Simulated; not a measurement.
# PLiS4ZnAg, r2SCAN: a self-consistent calculation at fixed positions

Program: an electronic-structure code (development build), plane waves with its own PAW datasets. The cell is a crystal's, with a point defect. It was generated, and needn't be a real material.

## Input

Lengths are in Å, energies in eV and positions fractional. Keys for the starting density, mixing and convergence are left out.

```yaml
crystal:
  lattice:
    - [-0.005583, 6.0086, 0.004112]
    - [6.00692, -0.005583, 0.005718]
    - [2.996227, 2.998315, -4.658776]
  atoms:
    - { symbol: P, position: [0.746747, 0.242308, 0.507485] }
    - { symbol: Li, position: [0.492751, 0.535361, 0.957161] }
    - { symbol: S, position: [0.414, 0.951667, 0.720928] }
    - { symbol: S, position: [0.073098, 0.136191, 0.271588] }
    - { symbol: S, position: [0.81054, 0.344593, 0.741477] }
    - { symbol: S, position: [0.642622, 0.620657, 0.254521] }
    - { symbol: Zn, position: [0.013459, 0.984839, 0.999523] }
    - { symbol: Ag, position: [0.298278, 0.694418, 0.535826] }
kpoints:
  mp_grid: { grid: [4, 4, 4], shift: [0.0, 0.0, 0.0] }
magnetization:
  spin_polarized: false
scf:
  occupations: { method: fermi_dirac }
  lower_state_search: "off"
hamiltonian:
  pseudopotentials: { kind: paw }
  xc: r2scan
total_charge: -1
basis:
  ecutwfc: 500
```

## Result

- Free energy: -15512.9201 eV per cell, -1939.1150 eV per atom (its zero depends on the PAW datasets)
- Energy extrapolated to zero smearing: -15512.8835 eV per cell
- Valence electrons: 64
- k-points at the start of the run: 36
- Spin: not polarised

Electrons near each atom are the smooth valence density's integral over a sphere (radii in Å: P 1.39, Li 1.40, S 1.32, Zn 1.40, Ag 1.40). The spheres may overlap, only waves up to 11 Å⁻¹ are summed, and the values aren't ionic charges.

| Atom | Electrons |
|---|---|
| P 1 | 5.34 |
| Li 2 | 2.74 |
| S 3 | 5.68 |
| S 4 | 5.45 |
| S 5 | 5.54 |
| S 6 | 5.58 |
| Zn 7 | 11.26 |
| Ag 8 | 18.20 |

Long-wave Fourier components of the smooth valence density, as its integral over the cell times exp(-iG·r), in electrons:

| h k l | d, Å | Re | Im |
|---|---|---|---|
| 0 1 0 | 5.055 | 3.99 | 10.7 |
| 1 0 0 | 5.054 | 1.99 | -9.66 |
| 1 0 1 | 5.048 | 15.9 | 6.19 |
| 0 1 1 | 5.046 | 11.1 | -9.49 |
| 0 0 1 | 4.664 | -8.02 | 4.12 |
| 1 -1 0 | 4.252 | -3.47 | 7.38 |
| 1 1 1 | 4.244 | -7.42 | 3.35 |
| 1 -1 1 | 3.143 | 22.4 | -21.6 |
| 1 1 0 | 3.143 | 25.4 | -9.69 |
| 1 -1 -1 | 3.142 | 22.3 | 4.05 |
| 1 1 2 | 3.135 | 23.7 | 6.20 |
| 2 0 1 | 3.004 | 11.1 | -12.0 |
| 0 2 1 | 3.003 | 13.5 | 8.58 |
| 0 1 -1 | 2.763 | 11.3 | -7.90 |

This state isn't known to be the ground state.
